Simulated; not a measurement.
# K4Na2Al2F12, r2SCAN: a self-consistent calculation at fixed positions

Program: an electronic-structure code (development build), plane waves with its own PAW datasets. The cell is disordered. It was generated, and needn't be a real material.

## Input

Lengths are in Å, energies in eV and positions fractional. Keys for the starting density, mixing and convergence are left out.

```yaml
crystal:
  lattice:
    - [7.309047, -0.222697, 0.005778]
    - [-0.443721, 6.373422, 1.341964]
    - [0.738494, -1.518301, 5.871105]
  atoms:
    - { symbol: K, position: [0.330718, 0.485906, 0.233434] }
    - { symbol: K, position: [0.451753, 0.288132, 0.70588] }
    - { symbol: K, position: [0.899367, 0.197914, 0.764103] }
    - { symbol: K, position: [0.328824, 0.777735, 0.759339] }
    - { symbol: Na, position: [0.648854, 0.14325, 0.231956] }
    - { symbol: Na, position: [0.735968, 0.725583, 0.900184] }
    - { symbol: Al, position: [0.752793, 0.556576, 0.472423] }
    - { symbol: Al, position: [0.016221, 0.782333, 0.287618] }
    - { symbol: F, position: [0.624336, 0.901183, 0.499902] }
    - { symbol: F, position: [0.002927, 0.187093, 0.309425] }
    - { symbol: F, position: [0.011726, 0.802387, 0.646047] }
    - { symbol: F, position: [0.180009, 0.051679, 0.267139] }
    - { symbol: F, position: [0.166209, 0.446996, 0.620061] }
    - { symbol: F, position: [0.047742, 0.06159, 0.075009] }
    - { symbol: F, position: [0.161599, 0.016002, 0.550648] }
    - { symbol: F, position: [0.76313, 0.476196, 0.146251] }
    - { symbol: F, position: [0.827806, 0.855565, 0.550318] }
    - { symbol: F, position: [0.936334, 0.408033, 0.259335] }
    - { symbol: F, position: [0.364828, 0.005302, 0.102761] }
    - { symbol: F, position: [0.569806, 0.793803, 0.243119] }
kpoints:
  mp_grid: { grid: [3, 3, 3], shift: [0.5, 0.5, 0.5] }
magnetization:
  spin_polarized: false
scf:
  occupations: { method: methfessel_paxton, width: 0.1084 }
  lower_state_search: "off"
hamiltonian:
  pseudopotentials: { kind: paw }
  xc: r2scan
basis:
  ecutwfc: 500
```

## Result

- Free energy: -19924.1496 eV per cell, -996.2075 eV per atom (its zero depends on the PAW datasets)
- Energy extrapolated to zero smearing: -19924.1542 eV per cell
- Valence electrons: 144
- k-points at the start of the run: 14
- Spin: not polarised

Electrons near each atom are the smooth valence density's integral over a sphere (radii in Å: K 1.40, Na 1.40, Al 1.40, F 0.96). The spheres may overlap, only waves up to 11 Å⁻¹ are summed, and the values aren't ionic charges.

| Atom | Electrons |
|---|---|
| K 1 | 7.87 |
| K 2 | 7.89 |
| K 3 | 7.90 |
| K 4 | 7.91 |
| Na 5 | 8.33 |
| Na 6 | 8.36 |
| Al 7 | 2.28 |
| Al 8 | 2.12 |
| F 9 | 6.77 |
| F 10 | 6.78 |
| F 11 | 6.79 |
| F 12 | 6.82 |
| F 13 | 6.72 |
| F 14 | 6.83 |
| F 15 | 6.74 |
| F 16 | 6.82 |
| F 17 | 6.86 |
| F 18 | 6.81 |
| F 19 | 6.73 |
| F 20 | 6.75 |

Long-wave Fourier components of the smooth valence density, as the integral over the cell of the density times exp(-iG·r), in electrons:

| h k l | d, Å | Re | Im |
|---|---|---|---|
| 1 0 0 | 7.221 | 12.2 | 2.81 |
| 0 1 0 | 6.492 | 20.0 | 0.07 |
| 0 0 1 | 6.053 | -11.2 | -14.9 |
| 1 -1 0 | 5.063 | 11.4 | 6.05 |
| 1 0 1 | 4.953 | -3.32 | 6.46 |
| 1 1 0 | 4.622 | -4.77 | -16.2 |
| 0 1 -1 | 4.521 | 9.40 | -1.06 |
| 1 0 -1 | 4.378 | -12.8 | 1.82 |
| 0 1 1 | 4.339 | -19.9 | -6.03 |
| 1 -1 1 | 4.135 | 0.20 | -2.17 |
| 1 1 1 | 3.766 | -17.4 | -12.4 |
| 1 -1 -1 | 3.673 | -8.06 | -14.5 |
| 2 0 0 | 3.610 | -3.39 | -3.81 |
| 1 1 -1 | 3.587 | 24.6 | -20.5 |

This state isn't known to be the ground state.
